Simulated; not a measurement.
# SmTa, a composed functional: a self-consistent calculation at fixed positions

Program: an electronic-structure code (development build), plane waves with its own PAW datasets. The cell is a known structure type with other elements put in, at an estimated volume. It was generated, and needn't be a real material.

## Input

Lengths are in Å, energies in eV and positions fractional. Keys for the starting density, mixing and convergence are left out.

```yaml
crystal:
  lattice:
    - [3.570007, 0.0, 0.0]
    - [0.0, 3.570007, 0.0]
    - [0.0, 0.0, 3.570007]
  atoms:
    - { symbol: Sm, position: [0.0, 0.0, 0.0] }
    - { symbol: Ta, position: [0.5, 0.5, 0.5] }
kpoints:
  mp_grid: { grid: [5, 5, 5], shift: [0.0, 0.0, 0.0] }
magnetization:
  spin_polarized: false
scf:
  occupations: { method: methfessel_paxton, width: 0.2143 }
  lower_state_search: "off"
hamiltonian:
  pseudopotentials: { kind: paw }
  xc:
    exchange: { pbe: { weight: 1.0, kappa: 1.161, mu: 0.2259 } }
    correlation: lda
basis:
  ecutwfc: 420
```

## Result

- Free energy: -18358.1055 eV per cell, -9179.0527 eV per atom (its zero depends on the PAW datasets)
- Energy extrapolated to zero smearing: -18358.0968 eV per cell
- Valence electrons: 29
- k-points at the start of the run: 10
- Spin: not polarised

Electrons near each atom are the smooth valence density's integral over a sphere (radii in Å: Sm 1.40, Ta 1.40). The spheres may overlap, only waves up to 11 Å⁻¹ are summed, and the values aren't ionic charges.

| Atom | Electrons |
|---|---|
| Sm 1 | 14.03 |
| Ta 2 | 11.15 |

Long-wave Fourier components of the smooth valence density, as its integral over the cell times exp(-iG·r), in electrons:

| h k l | d, Å | Re | Im |
|---|---|---|---|
| 0 0 1 | 3.570 | 2.26 | 0.00 |
| 0 1 0 | 3.570 | 2.26 | 0.00 |
| 1 0 0 | 3.570 | 2.26 | 0.00 |
| 0 1 1 | 2.524 | 12.3 | 0.00 |
| 0 1 -1 | 2.524 | 12.3 | 0.00 |
| 1 0 1 | 2.524 | 12.3 | 0.00 |
| 1 0 -1 | 2.524 | 12.3 | 0.00 |
| 1 1 0 | 2.524 | 12.3 | 0.00 |
| 1 -1 0 | 2.524 | 12.3 | 0.00 |
| 1 1 1 | 2.061 | 1.72 | 0.00 |
| 1 1 -1 | 2.061 | 1.72 | 0.00 |
| 1 -1 1 | 2.061 | 1.72 | 0.00 |
| 1 -1 -1 | 2.061 | 1.72 | 0.00 |
| 0 0 2 | 1.785 | 6.69 | 0.00 |

A later search on this cell and these settings reached a state 11 meV per atom lower, so the state above isn't the ground state.
